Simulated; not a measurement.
# HoAu2Sr, PBE: a self-consistent calculation at fixed positions

Program: an electronic-structure code (development build), plane waves with its own PAW datasets. The cell is a known structure type with other elements put in, then strained and with its atoms displaced. It was generated, and needn't be a real material.

## Input

Lengths are in Å, energies in eV and positions fractional. Keys for the starting density, mixing and convergence are left out.

```yaml
crystal:
  lattice:
    - [-0.038375, 3.646852, 3.602283]
    - [3.569919, 0.024737, 3.539171]
    - [3.566715, 3.580536, 0.027941]
  atoms:
    - { symbol: Ho, position: [0.535913, 0.408291, 0.548015] }
    - { symbol: Au, position: [0.275292, 0.231042, 0.315613] }
    - { symbol: Au, position: [0.826137, 0.667939, 0.715104] }
    - { symbol: Sr, position: [0.977933, 0.949357, 0.097638] }
kpoints:
  mp_grid: { grid: [4, 5, 5], shift: [0.0, 0.5, 0.0] }
magnetization:
  spin_polarized: false
scf:
  occupations: { method: fermi_dirac }
  lower_state_search: "off"
hamiltonian:
  pseudopotentials: { kind: paw }
  xc: pbe
basis:
  ecutwfc: 420
```

## Result

- Free energy: -41161.6269 eV per cell, -10290.4067 eV per atom (its zero depends on the PAW datasets)
- Energy extrapolated to zero smearing: -41161.2631 eV per cell
- Valence electrons: 69
- k-points at the start of the run: 51
- Spin: not polarised

Electrons near each atom are the smooth valence density's integral over a sphere (radii in Å: Ho 1.40, Au 1.40, Sr 1.40). The spheres may overlap, only waves up to 11 Å⁻¹ are summed, and the values aren't ionic charges.

| Atom | Electrons |
|---|---|
| Ho 1 | 19.03 |
| Au 2 | 17.94 |
| Au 3 | 17.99 |
| Sr 4 | 8.33 |

Long-wave Fourier components of the smooth valence density, as its integral over the cell times exp(-iG·r), in electrons:

| h k l | d, Å | Re | Im |
|---|---|---|---|
| 1 0 0 | 4.200 | -5.11 | 3.05 |
| 1 1 1 | 4.141 | 0.20 | -2.77 |
| 0 1 0 | 4.103 | -13.0 | -8.61 |
| 0 0 1 | 4.098 | -19.3 | 2.06 |
| 1 0 1 | 3.600 | -6.29 | 0.54 |
| 0 1 1 | 3.587 | -2.93 | -2.67 |
| 1 1 0 | 3.556 | -7.62 | 7.72 |
| 2 1 1 | 2.563 | 33.5 | -10.1 |
| 1 -1 0 | 2.556 | 27.0 | -20.4 |
| 1 0 -1 | 2.538 | 31.7 | -0.49 |
| 1 1 2 | 2.527 | 29.3 | -8.46 |
| 1 2 1 | 2.513 | 29.4 | 11.1 |
| 0 1 -1 | 2.498 | 27.3 | 19.7 |
| 2 0 1 | 2.192 | -4.94 | 6.22 |

This state isn't known to be the ground state.
